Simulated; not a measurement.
# Si4O2N4, a composed functional: a self-consistent calculation at fixed positions

Program: an electronic-structure code (development build), plane waves with its own PAW datasets. The cell is a slab in vacuum. It was generated, and needn't be a real material.

## Input

Lengths are in Å, energies in eV and positions fractional. Keys for the starting density, mixing and convergence are left out.

```yaml
crystal:
  lattice:
    - [4.819564, 0.0, 0.0]
    - [-0.041898, -5.241626, 0.0]
    - [0.0, 0.0, 13.772519]
  atoms:
    - { symbol: Si, position: [0.727051, 0.372457, 0.287928] }
    - { symbol: Si, position: [0.235328, 0.02432, 0.064086] }
    - { symbol: Si, position: [0.739961, 0.881844, 0.15709] }
    - { symbol: Si, position: [0.206009, 0.615973, 0.200783] }
    - { symbol: O, position: [0.817934, 0.106735, 0.249083] }
    - { symbol: O, position: [0.254275, 0.334296, 0.098985] }
    - { symbol: "N", position: [0.326234, 0.475474, 0.297771] }
    - { symbol: "N", position: [0.872129, 0.977884, 0.05251] }
    - { symbol: "N", position: [0.385288, 0.819485, 0.132323] }
    - { symbol: "N", position: [0.904887, 0.591258, 0.198842] }
kpoints:
  mp_grid: { grid: [4, 4, 1], shift: [0.5, 0.5, 0.0] }
magnetization:
  spin_polarized: false
scf:
  occupations: { method: cold, width: 0.1365 }
  lower_state_search: "off"
hamiltonian:
  pseudopotentials: { kind: paw }
  xc: { exchange: r2scan, correlation: pbe }
basis:
  ecutwfc: 500
```

## Result

- Free energy: -5232.7000 eV per cell, -523.2700 eV per atom (its zero depends on the PAW datasets)
- Energy extrapolated to zero smearing: -5232.7000 eV per cell
- Valence electrons: 48
- k-points at the start of the run: 8
- Spin: not polarised

Electrons near each atom are the smooth valence density's integral over a sphere (radii in Å: Si 1.40, O 0.95, N 1.02). The spheres may overlap, only waves up to 11 Å⁻¹ are summed, and the values aren't ionic charges.

| Atom | Electrons |
|---|---|
| Si 1 | 4.57 |
| Si 2 | 5.19 |
| Si 3 | 5.46 |
| Si 4 | 6.56 |
| O 5 | 5.95 |
| O 6 | 5.75 |
| N 7 | 4.92 |
| N 8 | 5.08 |
| N 9 | 5.49 |
| N 10 | 5.45 |

Long-wave Fourier components of the smooth valence density, as its integral over the cell times exp(-iG·r), in electrons:

| h k l | d, Å | Re | Im |
|---|---|---|---|
| 0 0 1 | 13.773 | 18.7 | -35.7 |
| 0 0 2 | 6.886 | -12.3 | -18.6 |
| 0 1 0 | 5.242 | 0.09 | -0.62 |
| 0 1 1 | 4.899 | 5.60 | 4.78 |
| 0 1 -1 | 4.899 | 6.32 | -1.57 |
| 1 0 0 | 4.819 | 3.97 | -1.68 |
| 0 0 3 | 4.591 | -4.51 | -0.59 |
| 1 0 1 | 4.549 | 2.80 | -5.22 |
| 1 0 -1 | 4.549 | 2.87 | -0.37 |
| 0 1 2 | 4.171 | 10.9 | -4.31 |
| 0 1 -2 | 4.171 | 3.68 | 4.55 |
| 1 0 2 | 3.949 | -4.17 | -6.37 |
| 1 0 -2 | 3.949 | 2.79 | -2.01 |
| 1 -1 0 | 3.562 | 2.97 | 10.4 |

This state isn't known to be the ground state.
